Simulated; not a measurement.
# Ni2S2, a composed functional: a self-consistent calculation at fixed positions

Program: an electronic-structure code (development build), plane waves with its own PAW datasets. The cell is a known structure type with other elements put in, then strained and with its atoms displaced. It was generated, and needn't be a real material.

## Input

Lengths are in Å, energies in eV and positions fractional. Keys for the starting density, mixing and convergence are left out.

```yaml
crystal:
  lattice:
    - [1.837112, 3.062385, -0.017618]
    - [-1.791543, 3.036075, 0.002526]
    - [-0.029336, -0.012689, 5.18905]
  atoms:
    - { symbol: Ni, position: [0.985077, 0.000203, 0.988913], spin: -2.0 }
    - { symbol: Ni, position: [0.970928, 0.023476, 0.498231], spin: 2.0 }
    - { symbol: S, position: [0.319223, 0.306973, 0.255281] }
    - { symbol: S, position: [0.632949, 0.670969, 0.73734] }
kpoints:
  mp_grid: { grid: [6, 6, 4], shift: [0, 0, 0] }
magnetization:
  spin_polarized: true
scf:
  occupations: { method: fermi_dirac, width: 0.0194 }
hamiltonian:
  pseudopotentials: { kind: paw }
  xc: { preset: r2scan0, exx: 0.269 }
basis:
  ecutwfc: 500
```

## Result

- Free energy: -13499.3247 eV per cell, -3374.8312 eV per atom (its zero depends on the PAW datasets)
- Energy extrapolated to zero smearing: -13499.3247 eV per cell
- Valence electrons: 48
- k-points at the start of the run: 76
- Spin: collinear
- Total spin moment of the cell: about 0.0 μB

Electrons near each atom are the smooth valence density's integral over a sphere (radii in Å: Ni 1.38, S 1.32). The spheres may overlap, only waves up to 11 Å⁻¹ are summed, and the values aren't ionic charges. The spin moments are the program's own, from other spheres that don't overlap.

| Atom | Electrons | Spin moment, μB |
|---|---|---|
| Ni 1 | 17.41 | -1.58 |
| Ni 2 | 17.59 | 1.56 |
| S 3 | 5.57 | 0.01 |
| S 4 | 5.58 | 0.00 |

Long-wave Fourier components of the smooth valence density, as its integral over the cell times exp(-iG·r), in electrons:

| h k l | d, Å | Re | Im |
|---|---|---|---|
| 0 0 1 | 5.189 | -0.56 | 0.92 |
| 1 0 0 | 3.138 | 24.1 | 3.32 |
| 0 1 0 | 3.098 | 24.9 | -2.20 |
| 1 1 0 | 3.049 | 24.3 | 1.08 |
| 1 0 -1 | 2.700 | 3.90 | -1.42 |
| 1 0 1 | 2.671 | -3.30 | -0.97 |
| 0 1 1 | 2.668 | -3.64 | 2.27 |
| 0 1 -1 | 2.652 | 3.99 | 1.29 |
| 1 1 -1 | 2.634 | -3.29 | -0.68 |
| 1 1 1 | 2.623 | 3.28 | 2.32 |
| 0 0 2 | 2.594 | 21.0 | 1.84 |
| 1 0 -2 | 2.012 | 21.6 | 1.27 |
| 0 1 2 | 1.996 | 21.5 | 0.20 |
| 1 0 2 | 1.988 | 21.3 | 4.71 |

This state isn't known to be the ground state.
